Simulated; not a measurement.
# Cu4Si2Mg2S8Pr2Se8Ge2K2, revPBE: a self-consistent calculation at fixed positions

Program: an electronic-structure code (development build), plane waves with its own PAW datasets. The cell is a stack of two films. It was generated, and needn't be a real material.

## Input

Lengths are in Å, energies in eV and positions fractional. Keys for the starting density, mixing and convergence are left out.

```yaml
crystal:
  lattice:
    - [6.97305, -0.043643, 0.082446]
    - [0.062286, -9.773533, -0.116461]
    - [0.144436, 0.142958, 12.017201]
  atoms:
    - { symbol: Cu, position: [0.010058, 0.748699, 0.232716] }
    - { symbol: Cu, position: [0.659716, 0.540846, 0.014094] }
    - { symbol: Cu, position: [0.004976, 0.048631, 0.023672] }
    - { symbol: Cu, position: [0.668364, 0.262848, 0.206158] }
    - { symbol: Si, position: [0.170382, 0.418294, 0.133074] }
    - { symbol: Si, position: [0.537574, 0.912236, 0.114973] }
    - { symbol: Mg, position: [0.486274, 0.60236, 0.319345] }
    - { symbol: Mg, position: [0.185011, 0.103668, 0.313876] }
    - { symbol: S, position: [0.996435, 0.594326, 0.062715] }
    - { symbol: S, position: [0.653967, 0.803477, 0.257803] }
    - { symbol: S, position: [0.014057, 0.308845, 0.256003] }
    - { symbol: S, position: [0.670185, 0.104763, 0.071545] }
    - { symbol: S, position: [0.144594, 0.670887, 0.382737] }
    - { symbol: S, position: [0.524507, 0.168921, 0.381429] }
    - { symbol: S, position: [0.497871, 0.442056, 0.149451] }
    - { symbol: S, position: [0.195212, 0.929257, 0.158943] }
    - { symbol: Pr, position: [0.178577, 0.502121, 0.859688] }
    - { symbol: Pr, position: [0.68437, 0.602366, 0.518265] }
    - { symbol: Se, position: [0.441929, 0.254352, 0.836617] }
    - { symbol: Se, position: [0.944043, 0.857737, 0.556642] }
    - { symbol: Se, position: [0.452689, 0.883709, 0.553492] }
    - { symbol: Se, position: [0.914617, 0.230586, 0.880376] }
    - { symbol: Se, position: [0.715744, 0.305112, 0.55712] }
    - { symbol: Se, position: [0.205716, 0.828142, 0.849273] }
    - { symbol: Se, position: [0.240054, 0.546098, 0.620326] }
    - { symbol: Se, position: [0.764463, 0.585824, 0.773686] }
    - { symbol: Ge, position: [0.664988, 0.341873, 0.756439] }
    - { symbol: Ge, position: [0.18531, 0.772287, 0.649554] }
    - { symbol: K, position: [0.187902, 0.179336, 0.591174] }
    - { symbol: K, position: [0.686768, 0.931093, 0.795517] }
kpoints:
  mp_grid: { grid: [3, 2, 2], shift: [0.5, 0.0, 0.0] }
magnetization:
  spin_polarized: false
scf:
  occupations: { method: fermi_dirac }
  lower_state_search: "off"
hamiltonian:
  pseudopotentials: { kind: paw }
  xc: revpbe
total_charge: -1
basis:
  ecutwfc: 420
```

## Result

- Free energy: -108235.3107 eV per cell, -3607.8437 eV per atom (its zero depends on the PAW datasets)
- Energy extrapolated to zero smearing: -108234.6650 eV per cell
- Valence electrons: 353
- k-points at the start of the run: 8
- Spin: not polarised

Electrons near each atom are the smooth valence density's integral over a sphere (radii in Å: Cu 1.40, Si 1.40, Mg 1.40, S 1.32, Pr 1.40, Se 1.40, Ge 1.40, K 1.40). The spheres may overlap, only waves up to 11 Å⁻¹ are summed, and the values aren't ionic charges.

| Atom | Electrons |
|---|---|
| Cu 1 | 18.51 |
| Cu 2 | 18.28 |
| Cu 3 | 18.22 |
| Cu 4 | 18.60 |
| Si 5 | 3.37 |
| Si 6 | 3.33 |
| Mg 7 | 9.04 |
| Mg 8 | 8.86 |
| S 9 | 5.37 |
| S 10 | 5.37 |
| S 11 | 5.42 |
| S 12 | 5.45 |
| S 13 | 5.28 |
| S 14 | 5.17 |
| S 15 | 5.49 |
| S 16 | 5.35 |
| Pr 17 | 10.34 |
| Pr 18 | 10.38 |
| Se 19 | 15.37 |
| Se 20 | 15.12 |
| Se 21 | 14.97 |
| Se 22 | 15.01 |
| Se 23 | 14.99 |
| Se 24 | 14.94 |
| Se 25 | 15.15 |
| Se 26 | 14.98 |
| Ge 27 | 13.39 |
| Ge 28 | 13.30 |
| K 29 | 7.81 |
| K 30 | 7.81 |

Long-wave Fourier components of the smooth valence density, as its integral over the cell times exp(-iG·r), in electrons:

| h k l | d, Å | Re | Im |
|---|---|---|---|
| 0 0 1 | 12.012 | 8.41 | 30.0 |
| 0 1 0 | 9.771 | -21.2 | 7.76 |
| 0 1 -1 | 7.671 | -2.03 | -15.2 |
| 0 1 1 | 7.492 | -2.35 | -47.8 |
| 1 0 0 | 6.971 | 10.5 | 20.7 |
| 1 0 1 | 6.093 | 25.8 | 13.7 |
| 0 0 2 | 6.006 | -17.3 | -22.7 |
| 1 0 -1 | 5.967 | 10.8 | 21.4 |
| 1 1 0 | 5.710 | 68.4 | 1.78 |
| 1 -1 0 | 5.640 | -11.2 | -56.3 |
| 0 1 -2 | 5.172 | -3.64 | 6.58 |
| 1 -1 1 | 5.172 | 14.4 | -18.2 |
| 1 1 1 | 5.168 | 19.3 | -6.50 |
| 1 1 -1 | 5.146 | 11.5 | -11.6 |

This state isn't known to be the ground state.
